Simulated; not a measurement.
# LiZnP, r2SCAN: a self-consistent calculation at fixed positions

Program: an electronic-structure code (development build), plane waves with its own PAW datasets. The cell matches entry 1538772 of the Crystallography Open Database, at 1.046 times its volume per atom.

## Input

Lengths are in Å, energies in eV and positions fractional. Keys for the starting density, mixing and convergence are left out.

```yaml
crystal:
  lattice:
    - [0.0, 2.932629, 2.932629]
    - [2.932629, 0.0, 2.932629]
    - [2.932629, 2.932629, 0.0]
  atoms:
    - { symbol: Li, position: [0.75, 0.75, 0.75] }
    - { symbol: Zn, position: [0.25, 0.25, 0.25] }
    - { symbol: P, position: [0.0, 0.0, 0.0] }
kpoints:
  mp_grid: { grid: [5, 5, 5], shift: [0.0, 0.0, 0.0] }
magnetization:
  spin_polarized: false
scf:
  occupations: { method: fermi_dirac, width: 0.0519 }
  lower_state_search: "off"
hamiltonian:
  pseudopotentials: { kind: paw }
  xc: r2scan
basis:
  ecutwfc: 500
```

## Result

- Free energy: -4291.8512 eV per cell, -1430.6171 eV per atom (its zero depends on the PAW datasets)
- Energy extrapolated to zero smearing: -4291.8512 eV per cell
- Valence electrons: 20
- k-points at the start of the run: 10
- Spin: not polarised

Electrons near each atom are the smooth valence density's integral over a sphere (radii in Å: Li 1.40, Zn 1.40, P 1.39). The spheres may overlap, only waves up to 11 Å⁻¹ are summed, and the values aren't ionic charges.

| Atom | Electrons |
|---|---|
| Li 1 | 2.89 |
| Zn 2 | 11.23 |
| P 3 | 4.67 |

Long-wave Fourier components of the smooth valence density, as its integral over the cell times exp(-iG·r), in electrons:

| h k l | d, Å | Re | Im |
|---|---|---|---|
| 0 0 1 | 3.386 | 2.32 | -6.99 |
| 0 1 0 | 3.386 | 2.32 | -6.99 |
| 1 0 0 | 3.386 | 2.32 | -6.99 |
| 1 1 1 | 3.386 | 2.32 | 6.99 |
| 0 1 1 | 2.933 | -8.41 | 0.00 |
| 1 0 1 | 2.933 | -8.41 | 0.00 |
| 1 1 0 | 2.933 | -8.41 | 0.00 |
| 0 1 -1 | 2.074 | 8.47 | 0.00 |
| 1 0 -1 | 2.074 | 8.47 | 0.00 |
| 1 1 2 | 2.074 | 8.47 | 0.00 |
| 1 2 1 | 2.074 | 8.47 | 0.00 |
| 1 -1 0 | 2.074 | 8.47 | 0.00 |
| 2 1 1 | 2.074 | 8.47 | 0.00 |
| 0 1 2 | 1.768 | -0.06 | 4.35 |

This state isn't known to be the ground state.
